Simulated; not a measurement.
# Se8Tm8, PBE: a self-consistent calculation at fixed positions

Program: an electronic-structure code (development build), plane waves with its own PAW datasets. The cell is strained, with displaced atoms. It was generated, and needn't be a real material.

## Input

Lengths are in Å, energies in eV and positions fractional. Keys for the starting density, mixing and convergence are left out.

```yaml
crystal:
  lattice:
    - [-0.089281, 5.884446, 5.6144]
    - [5.651634, 0.049917, 5.475203]
    - [5.77803, -0.102082, -5.601599]
  atoms:
    - { symbol: Se, position: [0.008186, 0.001494, 0.990117] }
    - { symbol: Se, position: [0.023872, 0.484725, 0.005657] }
    - { symbol: Se, position: [0.503262, 0.995929, 0.007457] }
    - { symbol: Se, position: [0.991178, 0.989933, 0.489558] }
    - { symbol: Se, position: [0.485072, 0.504836, 0.994163] }
    - { symbol: Se, position: [0.967124, 0.51832, 0.48245] }
    - { symbol: Se, position: [0.501815, 0.001468, 0.498135] }
    - { symbol: Se, position: [0.49351, 0.500876, 0.485369] }
    - { symbol: Tm, position: [0.499118, 0.243898, 0.246898] }
    - { symbol: Tm, position: [0.497282, 0.750984, 0.239527] }
    - { symbol: Tm, position: [0.001016, 0.229707, 0.241654] }
    - { symbol: Tm, position: [0.496666, 0.26932, 0.740685] }
    - { symbol: Tm, position: [0.99487, 0.752098, 0.246324] }
    - { symbol: Tm, position: [0.511133, 0.752746, 0.754645] }
    - { symbol: Tm, position: [0.992284, 0.253333, 0.762438] }
    - { symbol: Tm, position: [0.993181, 0.760612, 0.742751] }
kpoints:
  mp_grid: { grid: [3, 3, 3], shift: [0.5, 0.5, 0.0] }
magnetization:
  spin_polarized: false
scf:
  occupations: { method: fermi_dirac }
  lower_state_search: "off"
hamiltonian:
  pseudopotentials: { kind: paw }
  xc: pbe
basis:
  ecutwfc: 420
```

## Result

- Free energy: -147073.9353 eV per cell, -9192.1210 eV per atom (its zero depends on the PAW datasets)
- Energy extrapolated to zero smearing: -147072.5479 eV per cell
- Valence electrons: 312
- k-points at the start of the run: 14
- Spin: not polarised

Electrons near each atom are the smooth valence density's integral over a sphere (radii in Å: Se 1.40, Tm 1.40). The spheres may overlap, only waves up to 11 Å⁻¹ are summed, and the values aren't ionic charges.

| Atom | Electrons |
|---|---|
| Se 1 | 15.31 |
| Se 2 | 15.25 |
| Se 3 | 15.25 |
| Se 4 | 15.26 |
| Se 5 | 15.23 |
| Se 6 | 15.21 |
| Se 7 | 15.23 |
| Se 8 | 15.24 |
| Tm 9 | 20.99 |
| Tm 10 | 21.00 |
| Tm 11 | 20.94 |
| Tm 12 | 20.92 |
| Tm 13 | 20.94 |
| Tm 14 | 20.90 |
| Tm 15 | 21.01 |
| Tm 16 | 20.97 |

Long-wave Fourier components of the smooth valence density, as the integral over the cell of the density times exp(-iG·r), in electrons:

| h k l | d, Å | Re | Im |
|---|---|---|---|
| 1 0 -1 | 6.691 | 3.81 | -6.86 |
| 1 1 0 | 6.552 | 2.68 | 2.09 |
| 0 0 1 | 6.534 | 3.52 | -3.92 |
| 0 1 0 | 6.473 | 2.76 | 2.13 |
| 1 0 0 | 5.807 | -0.42 | 2.31 |
| 0 1 1 | 5.714 | 0.29 | -6.53 |
| 1 1 -1 | 5.536 | -0.28 | -8.20 |
| 1 -1 -1 | 4.090 | 0.13 | 9.76 |
| 2 1 -1 | 4.061 | 0.15 | -1.10 |
| 1 1 1 | 4.055 | 0.21 | -3.86 |
| 1 0 -2 | 4.021 | 0.20 | -8.56 |
| 0 1 -1 | 3.954 | -0.10 | -0.55 |
| 1 2 0 | 3.932 | -0.20 | -6.50 |
| 2 0 -1 | 3.523 | 2.45 | -6.53 |

This state isn't known to be the ground state. Spin polarisation was switched off, and a magnetic state may lie much lower.
